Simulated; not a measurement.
# Eu4Zn4As6, PBEsol: a self-consistent calculation at fixed positions

Program: an electronic-structure code (development build), plane waves with its own PAW datasets. The cell is a known structure type with other elements put in, then strained and with its atoms displaced. It was generated, and needn't be a real material.

## Input

Lengths are in Å, energies in eV and positions fractional. Keys for the starting density, mixing and convergence are left out.

```yaml
crystal:
  lattice:
    - [-0.016845, 4.128518, -0.059933]
    - [7.679014, -2.095339, -0.03653]
    - [-0.747119, 2.200984, -9.485243]
  atoms:
    - { symbol: Eu, position: [0.27236, 0.87276, 0.344991] }
    - { symbol: Eu, position: [0.755436, 0.137336, 0.674855] }
    - { symbol: Eu, position: [0.418439, 0.745204, 0.959637] }
    - { symbol: Eu, position: [0.575283, 0.234174, 0.057786] }
    - { symbol: Zn, position: [0.027601, 0.788339, 0.689427] }
    - { symbol: Zn, position: [0.911356, 0.224725, 0.305101] }
    - { symbol: Zn, position: [0.39713, 0.47665, 0.67466] }
    - { symbol: Zn, position: [0.605664, 0.519701, 0.360253] }
    - { symbol: As, position: [0.08422, 0.068229, 0.892468] }
    - { symbol: As, position: [0.930314, 0.962032, 0.096789] }
    - { symbol: As, position: [0.18057, 0.488501, 0.176549] }
    - { symbol: As, position: [0.875579, 0.496772, 0.808996] }
    - { symbol: As, position: [0.303878, 0.214203, 0.472183] }
    - { symbol: As, position: [0.573775, 0.750959, 0.517333] }
kpoints:
  mp_grid: { grid: [5, 3, 2], shift: [0.5, 0.0, 0.5] }
magnetization:
  spin_polarized: false
scf:
  occupations: { method: fermi_dirac, width: 0.0199 }
  lower_state_search: "off"
hamiltonian:
  pseudopotentials: { kind: paw }
  xc: pbesol
basis:
  ecutwfc: 420
```

## Result

- Free energy: -76641.0752 eV per cell, -5474.3625 eV per atom (its zero depends on the PAW datasets)
- Energy extrapolated to zero smearing: -76640.9212 eV per cell
- Valence electrons: 206
- k-points at the start of the run: 15
- Spin: not polarised

Electrons near each atom are the smooth valence density's integral over a sphere (radii in Å: Eu 1.40, Zn 1.40, As 1.40). The spheres may overlap, only waves up to 11 Å⁻¹ are summed, and the values aren't ionic charges.

| Atom | Electrons |
|---|---|
| Eu 1 | 14.84 |
| Eu 2 | 14.86 |
| Eu 3 | 14.80 |
| Eu 4 | 14.89 |
| Zn 5 | 11.24 |
| Zn 6 | 11.34 |
| Zn 7 | 11.40 |
| Zn 8 | 11.36 |
| As 9 | 14.44 |
| As 10 | 14.46 |
| As 11 | 14.15 |
| As 12 | 14.25 |
| As 13 | 14.25 |
| As 14 | 14.34 |

Long-wave Fourier components of the smooth valence density, as its integral over the cell times exp(-iG·r), in electrons:

| h k l | d, Å | Re | Im |
|---|---|---|---|
| 0 0 1 | 9.458 | -0.53 | 0.96 |
| 0 1 0 | 7.652 | 5.40 | -4.50 |
| 0 1 -1 | 6.161 | 14.4 | -1.58 |
| 0 1 1 | 5.758 | 0.76 | -5.31 |
| 0 0 2 | 4.729 | 0.09 | 0.95 |
| 0 1 -2 | 4.153 | 28.1 | 6.05 |
| 1 -1 1 | 3.942 | -3.90 | 3.05 |
| 0 1 2 | 3.904 | 16.8 | 6.37 |
| 1 0 1 | 3.901 | 4.90 | 7.99 |
| 1 0 0 | 3.886 | 0.02 | -5.84 |
| 1 -1 0 | 3.869 | 8.95 | 8.71 |
| 0 2 0 | 3.826 | -5.31 | -7.26 |
| 0 2 -1 | 3.635 | 4.22 | -2.56 |
| 0 2 1 | 3.465 | 35.5 | 0.21 |

This state isn't known to be the ground state.
